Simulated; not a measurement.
# Ag2Ce, r2SCAN: a self-consistent calculation at fixed positions

Program: an electronic-structure code (development build), plane waves with its own PAW datasets. The cell is a known structure type with other elements put in, at an estimated volume. It was generated, and needn't be a real material.

## Input

Lengths are in Å, energies in eV and positions fractional. Keys for the starting density, mixing and convergence are left out.

```yaml
crystal:
  lattice:
    - [0.0, 3.805653, 0.0]
    - [3.805653, 0.0, 0.0]
    - [1.902826, 1.902826, -4.75427]
  atoms:
    - { symbol: Ag, position: [0.327, 0.327, 0.346] }
    - { symbol: Ag, position: [0.673, 0.673, 0.654] }
    - { symbol: Ce, position: [0.0, 0.0, 0.0] }
kpoints:
  mp_grid: { grid: [5, 5, 4], shift: [0.0, 0.0, 0.5] }
magnetization:
  spin_polarized: false
scf:
  occupations: { method: gaussian, width: 0.016 }
  lower_state_search: standard
hamiltonian:
  pseudopotentials: { kind: paw }
  xc: r2scan
basis:
  ecutwfc: 500
```

## Result

- Free energy: -21797.6745 eV per cell, -7265.8915 eV per atom (its zero depends on the PAW datasets)
- Energy extrapolated to zero smearing: -21797.6741 eV per cell
- Valence electrons: 50
- k-points at the start of the run: 30
- Spin: not polarised

Electrons near each atom are the smooth valence density's integral over a sphere (radii in Å: Ag 1.40, Ce 1.40). The spheres may overlap, only waves up to 11 Å⁻¹ are summed, and the values aren't ionic charges.

| Atom | Electrons |
|---|---|
| Ag 1 | 18.12 |
| Ag 2 | 18.12 |
| Ce 3 | 9.29 |

Long-wave Fourier components of the smooth valence density, as the integral over the cell of the density times exp(-iG·r), in electrons:

| h k l | d, Å | Re | Im |
|---|---|---|---|
| 0 0 1 | 4.754 | -10.3 | 0.00 |
| 0 1 0 | 3.533 | -7.36 | 0.00 |
| 1 0 0 | 3.533 | -7.36 | 0.00 |
| 0 1 1 | 3.533 | -7.35 | 0.00 |
| 1 0 1 | 3.533 | -7.35 | 0.00 |
| 1 1 1 | 2.691 | 26.9 | 0.00 |
| 1 -1 0 | 2.691 | 26.9 | 0.00 |
| 0 1 -1 | 2.436 | 23.8 | 0.00 |
| 1 0 2 | 2.436 | 23.8 | 0.00 |
| 1 0 -1 | 2.436 | 23.8 | 0.00 |
| 0 1 2 | 2.436 | 23.8 | 0.00 |
| 0 0 2 | 2.377 | -4.65 | 0.00 |
| 1 1 0 | 2.342 | -8.66 | 0.00 |
| 1 1 2 | 2.342 | -8.66 | 0.00 |

This state isn't known to be the ground state. Spin polarisation was switched off, and a magnetic state may lie much lower.
